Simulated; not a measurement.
# SeC4H12, LDA: a self-consistent calculation at fixed positions

Program: an electronic-structure code (development build), plane waves with its own PAW datasets. The system is an isolated atom, molecule or cluster in a periodic box.

## Input

Lengths are in Å, energies in eV and positions fractional. Keys for the starting density, mixing and convergence are left out.

```yaml
crystal:
  lattice:
    - [12.31668, 0.0, 0.0]
    - [0.0, 12.31668, 0.0]
    - [0.0, 0.0, 12.31668]
  atoms:
    - { symbol: Se, position: [0.5, 0.5, 0.5] }
    - { symbol: C, position: [0.585455369, 0.585455369, 0.585455369] }
    - { symbol: H, position: [0.568211292, 0.568211292, 0.670526854] }
    - { symbol: H, position: [0.670526854, 0.568211292, 0.568211292] }
    - { symbol: H, position: [0.568211292, 0.670526854, 0.568211292] }
    - { symbol: C, position: [0.585455369, 0.414544631, 0.414544631] }
    - { symbol: H, position: [0.636421666, 0.363578334, 0.465893896] }
    - { symbol: H, position: [0.534106104, 0.363578334, 0.363578334] }
    - { symbol: H, position: [0.636421666, 0.465893896, 0.363578334] }
    - { symbol: C, position: [0.414544631, 0.585455369, 0.414544631] }
    - { symbol: H, position: [0.363578334, 0.636421666, 0.465893896] }
    - { symbol: H, position: [0.465893896, 0.636421666, 0.363578334] }
    - { symbol: H, position: [0.363578334, 0.534106104, 0.363578334] }
    - { symbol: C, position: [0.414544631, 0.414544631, 0.585455369] }
    - { symbol: H, position: [0.431788708, 0.431788708, 0.670526854] }
    - { symbol: H, position: [0.329473146, 0.431788708, 0.568211292] }
    - { symbol: H, position: [0.431788708, 0.329473146, 0.568211292] }
kpoints:
  mp_grid: { grid: [1, 1, 1], shift: [0.0, 0.0, 0.0] }
magnetization:
  spin_polarized: false
scf:
  occupations: { method: gaussian, width: 0.0107 }
  lower_state_search: "off"
hamiltonian:
  pseudopotentials: { kind: paw }
  xc: lda
basis:
  ecutwfc: 420
```

## Result

- Free energy: -6535.0735 eV per cell, -384.4161 eV per atom (its zero depends on the PAW datasets)
- Energy extrapolated to zero smearing: -6535.0692 eV per cell
- Valence electrons: 44
- k-points at the start of the run: 1
- Spin: not polarised

Electrons near each atom are the smooth valence density's integral over a sphere (radii in Å: Se 1.40, C 1.06, H 0.66). The spheres may overlap, only waves up to 11 Å⁻¹ are summed, and the values aren't ionic charges.

| Atom | Electrons |
|---|---|
| Se 1 | 16.31 |
| C 2 | 4.56 |
| H 3 | 0.84 |
| H 4 | 0.84 |
| H 5 | 0.84 |
| C 6 | 4.57 |
| H 7 | 0.84 |
| H 8 | 0.84 |
| H 9 | 0.84 |
| C 10 | 4.57 |
| H 11 | 0.84 |
| H 12 | 0.84 |
| H 13 | 0.84 |
| C 14 | 4.56 |
| H 15 | 0.84 |
| H 16 | 0.84 |
| H 17 | 0.84 |

Long-wave Fourier components of the smooth valence density, as its integral over the cell times exp(-iG·r), in electrons:

| h k l | d, Å | Re | Im |
|---|---|---|---|
| 0 0 1 | 12.317 | -37.4 | -0.10 |
| 0 1 0 | 12.317 | -37.4 | 0.00 |
| 1 0 0 | 12.317 | -37.4 | 0.00 |
| 0 1 1 | 8.709 | 32.2 | 0.00 |
| 0 1 -1 | 8.709 | 32.2 | 0.00 |
| 1 0 1 | 8.709 | 32.2 | 0.00 |
| 1 0 -1 | 8.709 | 32.2 | 0.00 |
| 1 1 0 | 8.709 | 32.2 | 0.00 |
| 1 -1 0 | 8.709 | 32.2 | 0.00 |
| 1 1 1 | 7.111 | -28.1 | -3.17 |
| 1 1 -1 | 7.111 | -28.1 | 3.17 |
| 1 -1 1 | 7.111 | -28.0 | 3.33 |
| 1 -1 -1 | 7.111 | -28.0 | -3.33 |
| 0 0 2 | 6.158 | 23.2 | 0.16 |

This state isn't known to be the ground state.
